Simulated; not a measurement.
# Ca4H4Br4, r2SCAN: a self-consistent calculation at fixed positions

Program: an electronic-structure code (development build), plane waves with its own PAW datasets. The cell is strained, with displaced atoms. It was generated, and needn't be a real material.

## Input

Lengths are in Å, energies in eV and positions fractional. Keys for the starting density, mixing and convergence are left out.

```yaml
crystal:
  lattice:
    - [7.667755, 0.105877, 0.090015]
    - [0.052939, 3.819596, -0.029667]
    - [3.926167, -0.007896, 7.844617]
  atoms:
    - { symbol: Ca, position: [0.442515, 0.432064, 0.144358] }
    - { symbol: Ca, position: [0.944559, 0.572882, 0.139555] }
    - { symbol: Ca, position: [0.302998, 0.90222, 0.844966] }
    - { symbol: Ca, position: [0.824842, 0.981199, 0.836604] }
    - { symbol: H, position: [0.994748, 0.94836, 0.004803] }
    - { symbol: H, position: [0.493818, 0.973629, 0.96601] }
    - { symbol: H, position: [0.251159, 0.510442, 0.996667] }
    - { symbol: H, position: [0.789277, 0.519402, 0.984985] }
    - { symbol: Br, position: [0.182486, 0.497297, 0.653204] }
    - { symbol: Br, position: [0.646826, 0.496891, 0.684712] }
    - { symbol: Br, position: [0.099783, 0.017081, 0.324354] }
    - { symbol: Br, position: [0.55637, 0.052692, 0.36568] }
kpoints:
  mp_grid: { grid: [3, 5, 3], shift: [0.0, 0.5, 0.5] }
magnetization:
  spin_polarized: false
scf:
  occupations: { method: gaussian, width: 0.1366 }
  lower_state_search: "off"
hamiltonian:
  pseudopotentials: { kind: paw }
  xc: r2scan
basis:
  ecutwfc: 500
```

## Result

- Free energy: -18538.1520 eV per cell, -1544.8460 eV per atom (its zero depends on the PAW datasets)
- Energy extrapolated to zero smearing: -18538.1520 eV per cell
- Valence electrons: 72
- k-points at the start of the run: 23
- Spin: not polarised

Electrons near each atom are the smooth valence density's integral over a sphere (radii in Å: Ca 1.40, H 0.66, Br 1.40). The spheres may overlap, only waves up to 11 Å⁻¹ are summed, and the values aren't ionic charges.

| Atom | Electrons |
|---|---|
| Ca 1 | 8.39 |
| Ca 2 | 8.56 |
| Ca 3 | 8.58 |
| Ca 4 | 8.42 |
| H 5 | 0.75 |
| H 6 | 0.69 |
| H 7 | 0.73 |
| H 8 | 0.70 |
| Br 9 | 6.17 |
| Br 10 | 6.17 |
| Br 11 | 6.15 |
| Br 12 | 6.13 |

Long-wave Fourier components of the smooth valence density, as its integral over the cell times exp(-iG·r), in electrons:

| h k l | d, Å | Re | Im |
|---|---|---|---|
| 0 0 1 | 7.797 | 11.7 | 2.02 |
| 1 0 1 | 6.944 | 1.00 | 0.22 |
| 1 0 0 | 6.814 | -0.57 | -2.73 |
| 1 0 2 | 4.351 | -0.60 | -0.90 |
| 1 0 -1 | 4.255 | 3.17 | 0.86 |
| 0 0 2 | 3.899 | -12.1 | 0.24 |
| 2 0 1 | 3.832 | 0.17 | -4.22 |
| 0 1 0 | 3.818 | -0.28 | 3.55 |
| 2 0 2 | 3.472 | 1.87 | -9.35 |
| 0 1 -1 | 3.451 | 3.29 | -1.82 |
| 0 1 1 | 3.408 | -6.12 | 10.3 |
| 2 0 0 | 3.407 | 1.44 | 5.37 |
| 1 1 0 | 3.377 | 2.32 | 5.35 |
| 1 1 1 | 3.372 | 4.66 | 6.61 |

This state isn't known to be the ground state.
